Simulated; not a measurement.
# La3In3Si3, PBEsol: a self-consistent calculation at fixed positions

Program: an electronic-structure code (development build), plane waves with its own PAW datasets. The cell is a known structure type with other elements put in, at an estimated volume. It was generated, and needn't be a real material.

## Input

Lengths are in Å, energies in eV and positions fractional. Keys for the starting density, mixing and convergence are left out.

```yaml
crystal:
  lattice:
    - [3.814505, 6.606916, 0.0]
    - [-3.814505, 6.606916, 0.0]
    - [0.0, 0.0, 4.712891]
  atoms:
    - { symbol: La, position: [0.56823, 0.43177, 0.0] }
    - { symbol: La, position: [0.43177, 0.0, 0.0] }
    - { symbol: La, position: [0.0, 0.56823, 0.0] }
    - { symbol: In, position: [0.0, 0.0, 0.0] }
    - { symbol: Si, position: [0.2428, 0.7572, 0.5] }
    - { symbol: Si, position: [0.7572, 0.0, 0.5] }
    - { symbol: Si, position: [0.0, 0.2428, 0.5] }
    - { symbol: In, position: [0.3333, 0.3334, 0.5] }
    - { symbol: In, position: [0.6667, 0.6666, 0.5] }
kpoints:
  mp_grid: { grid: [3, 3, 4], shift: [0.0, 0.0, 0.0] }
magnetization:
  spin_polarized: false
scf:
  occupations: { method: fermi_dirac, width: 0.0371 }
  lower_state_search: "off"
hamiltonian:
  pseudopotentials: { kind: paw }
  xc: pbesol
basis:
  ecutwfc: 420
```

## Result

- Free energy: -36926.4857 eV per cell, -4102.9429 eV per atom (its zero depends on the PAW datasets)
- Energy extrapolated to zero smearing: -36926.4642 eV per cell
- Valence electrons: 84
- k-points at the start of the run: 12
- Spin: not polarised

Electrons near each atom are the smooth valence density's integral over a sphere (radii in Å: La 1.40, In 1.40, Si 1.40). The spheres may overlap, only waves up to 11 Å⁻¹ are summed, and the values aren't ionic charges.

| Atom | Electrons |
|---|---|
| La 1 | 8.20 |
| La 2 | 8.20 |
| La 3 | 8.20 |
| In 4 | 11.47 |
| Si 5 | 2.95 |
| Si 6 | 2.95 |
| Si 7 | 2.95 |
| In 8 | 11.62 |
| In 9 | 11.62 |

Long-wave Fourier components of the smooth valence density, as its integral over the cell times exp(-iG·r), in electrons:

| h k l | d, Å | Re | Im |
|---|---|---|---|
| 0 1 0 | 6.607 | -3.78 | 0.00 |
| 1 0 0 | 6.607 | -3.77 | 0.00 |
| 1 1 0 | 6.607 | -3.77 | 0.00 |
| 0 0 1 | 4.713 | 3.42 | 0.00 |
| 0 1 1 | 3.837 | 11.5 | 0.00 |
| 0 1 -1 | 3.837 | 11.5 | 0.00 |
| 1 0 1 | 3.837 | 11.5 | 0.00 |
| 1 0 -1 | 3.837 | 11.5 | 0.00 |
| 1 1 1 | 3.837 | 11.5 | 0.00 |
| 1 1 -1 | 3.837 | 11.5 | 0.00 |
| 1 2 0 | 3.814 | 19.2 | -5.42 |
| 1 -1 0 | 3.814 | 19.2 | -5.42 |
| 2 1 0 | 3.814 | 19.2 | 5.42 |
| 0 2 0 | 3.304 | 9.22 | 0.00 |

This state isn't known to be the ground state.
